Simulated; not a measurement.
# P2Cu2Th, PBE0: a self-consistent calculation at fixed positions

Program: an electronic-structure code (development build), plane waves with its own PAW datasets. The cell is strained, with displaced atoms. It was generated, and needn't be a real material.

## Input

Lengths are in Å, energies in eV and positions fractional. Keys for the starting density, mixing and convergence are left out.

```yaml
crystal:
  lattice:
    - [2.042022, 3.53422, -0.003347]
    - [-2.038861, 3.532395, -0.00151]
    - [-0.00295, -0.004503, 6.554223]
  atoms:
    - { symbol: P, position: [0.32455, 0.389013, 0.267893] }
    - { symbol: P, position: [0.693784, 0.628362, 0.678599] }
    - { symbol: Cu, position: [0.357179, 0.37937, 0.667754], spin: 1.0 }
    - { symbol: Cu, position: [0.625569, 0.618033, 0.402125], spin: 1.0 }
    - { symbol: Th, position: [0.942215, 0.004934, 0.979241] }
kpoints:
  mp_grid: { grid: [3, 3, 2], shift: [0, 0, 0] }
magnetization:
  spin_polarized: true
scf:
  occupations: { method: fermi_dirac, width: 0.0374 }
hamiltonian:
  pseudopotentials: { kind: paw }
  xc: pbe0
basis:
  ecutwfc: 420
```

## Result

The hybrid ran on the mesh above. Its free energy and density were then corrected to a 5×5×3 mesh, by adding the change that a PBE run showed between the two meshes.

- Free energy: -27995.0492 eV per cell, -5599.0098 eV per atom (its zero depends on the PAW datasets)
- Valence electrons: 60
- k-points at the start of the run: 10
- Spin: collinear, with every site's spin moment under 0.01 μB

Electrons near each atom are the smooth valence density's integral over a sphere (radii in Å: P 1.39, Cu 1.40, Th 1.40). The spheres may overlap, only waves up to 11 Å⁻¹ are summed, and the values aren't ionic charges.

| Atom | Electrons |
|---|---|
| P 1 | 4.83 |
| P 2 | 5.81 |
| Cu 3 | 19.01 |
| Cu 4 | 19.37 |
| Th 5 | 8.43 |

Long-wave Fourier components of the smooth valence density, as its integral over the cell times exp(-iG·r), in electrons:

| h k l | d, Å | Re | Im |
|---|---|---|---|
| 0 0 1 | 6.554 | -16.6 | 6.01 |
| 1 0 0 | 3.535 | -18.0 | 0.80 |
| 1 1 0 | 3.533 | 2.48 | 1.88 |
| 0 1 0 | 3.533 | -21.4 | -0.15 |
| 0 0 2 | 3.277 | -1.94 | 1.22 |
| 1 0 -1 | 3.113 | 4.68 | -0.82 |
| 1 1 -1 | 3.112 | 22.3 | 8.04 |
| 0 1 1 | 3.110 | 31.0 | -6.10 |
| 1 0 1 | 3.110 | 29.6 | -3.40 |
| 0 1 -1 | 3.110 | 6.77 | -1.47 |
| 1 1 1 | 3.108 | -13.8 | 5.43 |
| 1 0 -2 | 2.405 | 20.5 | 10.2 |
| 1 1 -2 | 2.404 | -19.2 | -12.9 |
| 0 1 2 | 2.403 | -10.4 | 7.63 |

This state isn't known to be the ground state.
